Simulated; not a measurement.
# Eu2Ge2Se8Cd2, PBE: a self-consistent calculation at fixed positions

Program: an electronic-structure code (development build), plane waves with its own PAW datasets. The cell is strained, with displaced atoms. It was generated, and needn't be a real material.

## Input

Lengths are in Å, energies in eV and positions fractional. Keys for the starting density, mixing and convergence are left out.

```yaml
crystal:
  lattice:
    - [-10.603497, -0.112976, -0.158814]
    - [-0.006544, -5.150725, 3.503611]
    - [0.105119, 5.031585, 3.313896]
  atoms:
    - { symbol: Eu, position: [0.508919, 0.640068, 0.654405] }
    - { symbol: Eu, position: [0.01, 0.679527, 0.645102] }
    - { symbol: Ge, position: [0.254466, 0.89363, 0.369727] }
    - { symbol: Ge, position: [0.749384, 0.401217, 0.97847] }
    - { symbol: Se, position: [0.240557, 0.344913, 0.493713] }
    - { symbol: Se, position: [0.740381, 0.435281, 0.320752] }
    - { symbol: Se, position: [0.422645, 0.737581, 0.194976] }
    - { symbol: Se, position: [0.583981, 0.166601, 0.681611] }
    - { symbol: Se, position: [0.06217, 0.671502, 0.147051] }
    - { symbol: Se, position: [0.939762, 0.197678, 0.765773] }
    - { symbol: Se, position: [0.74951, 0.760871, 0.934398] }
    - { symbol: Se, position: [0.253133, 0.963377, 0.770054] }
    - { symbol: Cd, position: [0.238103, 0.355315, 0.026247] }
    - { symbol: Cd, position: [0.726487, 0.048329, 0.36248] }
kpoints:
  mp_grid: { grid: [2, 3, 3], shift: [0.5, 0.0, 0.5] }
magnetization:
  spin_polarized: false
scf:
  occupations: { method: fermi_dirac }
  lower_state_search: "off"
hamiltonian:
  pseudopotentials: { kind: paw }
  xc: pbe
basis:
  ecutwfc: 420
```

## Result

- Free energy: -86379.4988 eV per cell, -6169.9642 eV per atom (its zero depends on the PAW datasets)
- Energy extrapolated to zero smearing: -86378.5639 eV per cell
- Valence electrons: 230
- k-points at the start of the run: 9
- Spin: not polarised

Electrons near each atom are the smooth valence density's integral over a sphere (radii in Å: Eu 1.40, Ge 1.40, Se 1.40, Cd 1.40). The spheres may overlap, only waves up to 11 Å⁻¹ are summed, and the values aren't ionic charges.

| Atom | Electrons |
|---|---|
| Eu 1 | 14.70 |
| Eu 2 | 14.69 |
| Ge 3 | 13.30 |
| Ge 4 | 13.53 |
| Se 5 | 14.98 |
| Se 6 | 15.50 |
| Se 7 | 15.23 |
| Se 8 | 15.15 |
| Se 9 | 15.06 |
| Se 10 | 14.97 |
| Se 11 | 15.14 |
| Se 12 | 15.28 |
| Cd 13 | 18.81 |
| Cd 14 | 18.90 |

Long-wave Fourier components of the smooth valence density, as the integral over the cell of the density times exp(-iG·r), in electrons:

| h k l | d, Å | Re | Im |
|---|---|---|---|
| 1 0 0 | 10.598 | -0.51 | 0.06 |
| 0 1 0 | 5.759 | -11.6 | 5.65 |
| 0 0 1 | 5.567 | -3.38 | 7.72 |
| 2 0 0 | 5.299 | -51.4 | -14.0 |
| 0 1 -1 | 5.088 | -34.3 | -4.65 |
| 1 -1 0 | 5.087 | -18.9 | 0.09 |
| 1 1 0 | 5.033 | 3.95 | -3.70 |
| 1 0 -1 | 5.005 | 13.6 | -1.76 |
| 1 0 1 | 4.856 | 9.74 | 8.35 |
| 1 1 -1 | 4.627 | -22.8 | -5.18 |
| 1 -1 1 | 4.547 | 21.8 | 17.1 |
| 2 -1 0 | 3.924 | -3.14 | -33.8 |
| 2 0 -1 | 3.911 | -12.7 | -26.7 |
| 2 1 0 | 3.875 | -16.9 | 38.8 |

This state isn't known to be the ground state. Spin polarisation was switched off, and a magnetic state may lie much lower.
